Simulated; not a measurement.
# Ge4La4, PBEsol with spin-orbit coupling: a self-consistent calculation at fixed positions

Program: an electronic-structure code (development build), plane waves with its own PAW datasets. The cell is strained, with displaced atoms. It was generated, and needn't be a real material.

## Input

Lengths are in Å, energies in eV and positions fractional. Keys for the starting density, mixing and convergence are left out.

```yaml
crystal:
  lattice:
    - [4.379258, 0.027697, -0.052159]
    - [2.147813, -6.711911, -0.058339]
    - [0.077168, -0.031613, -6.542082]
  atoms:
    - { symbol: Ge, position: [0.367482, 0.186938, 0.449393] }
    - { symbol: Ge, position: [0.613999, 0.77911, 0.968787] }
    - { symbol: Ge, position: [0.614397, 0.796239, 0.547829] }
    - { symbol: Ge, position: [0.413642, 0.181696, 0.022417] }
    - { symbol: La, position: [0.043356, 0.901076, 0.250314] }
    - { symbol: La, position: [0.934475, 0.092951, 0.782814] }
    - { symbol: La, position: [0.228676, 0.579813, 0.765252] }
    - { symbol: La, position: [0.77451, 0.462897, 0.248127] }
kpoints:
  mp_grid: { grid: [4, 3, 3], shift: [0.5, 0.0, 0.5] }
magnetization:
  noncollinear: true
  spin_orbit: true
scf:
  occupations: { method: cold, width: 0.0205 }
hamiltonian:
  pseudopotentials: { kind: paw_fr }
  xc: pbesol
basis:
  ecutwfc: 420
```

## Result

- Free energy: -41685.9080 eV per cell, -5210.7385 eV per atom (its zero depends on the PAW datasets)
- Energy extrapolated to zero smearing: -41685.9080 eV per cell
- Valence electrons: 100
- k-points at the start of the run: 18
- Spin: spinor wavefunctions, with every site's spin moment under 0.01 μB

Electrons near each atom are the smooth valence density's integral over a sphere (radii in Å: Ge 1.40, La 1.40). The spheres may overlap, only waves up to 11 Å⁻¹ are summed, and the values aren't ionic charges.

| Atom | Electrons |
|---|---|
| Ge 1 | 12.97 |
| Ge 2 | 13.22 |
| Ge 3 | 13.11 |
| Ge 4 | 13.15 |
| La 5 | 8.38 |
| La 6 | 8.43 |
| La 7 | 8.34 |
| La 8 | 8.30 |

Long-wave Fourier components of the smooth valence density, as its integral over the cell times exp(-iG·r), in electrons:

| h k l | d, Å | Re | Im |
|---|---|---|---|
| 0 1 0 | 6.725 | 14.6 | 3.88 |
| 0 0 1 | 6.540 | 3.56 | 0.28 |
| 0 1 1 | 4.712 | -7.77 | -0.20 |
| 0 1 -1 | 4.666 | 7.57 | -0.20 |
| 1 0 0 | 4.179 | -20.8 | 1.50 |
| 1 1 0 | 4.148 | -23.7 | -2.23 |
| 1 0 1 | 3.553 | -1.18 | 1.37 |
| 1 1 1 | 3.544 | -0.02 | 3.35 |
| 1 0 -1 | 3.490 | -1.57 | 3.03 |
| 1 1 -1 | 3.463 | 4.73 | 0.05 |
| 0 2 0 | 3.363 | -22.3 | -7.63 |
| 0 0 2 | 3.270 | 18.0 | 4.02 |
| 1 -1 0 | 3.152 | 15.5 | -1.55 |
| 1 2 0 | 3.113 | 9.51 | 3.29 |

This state isn't known to be the ground state.
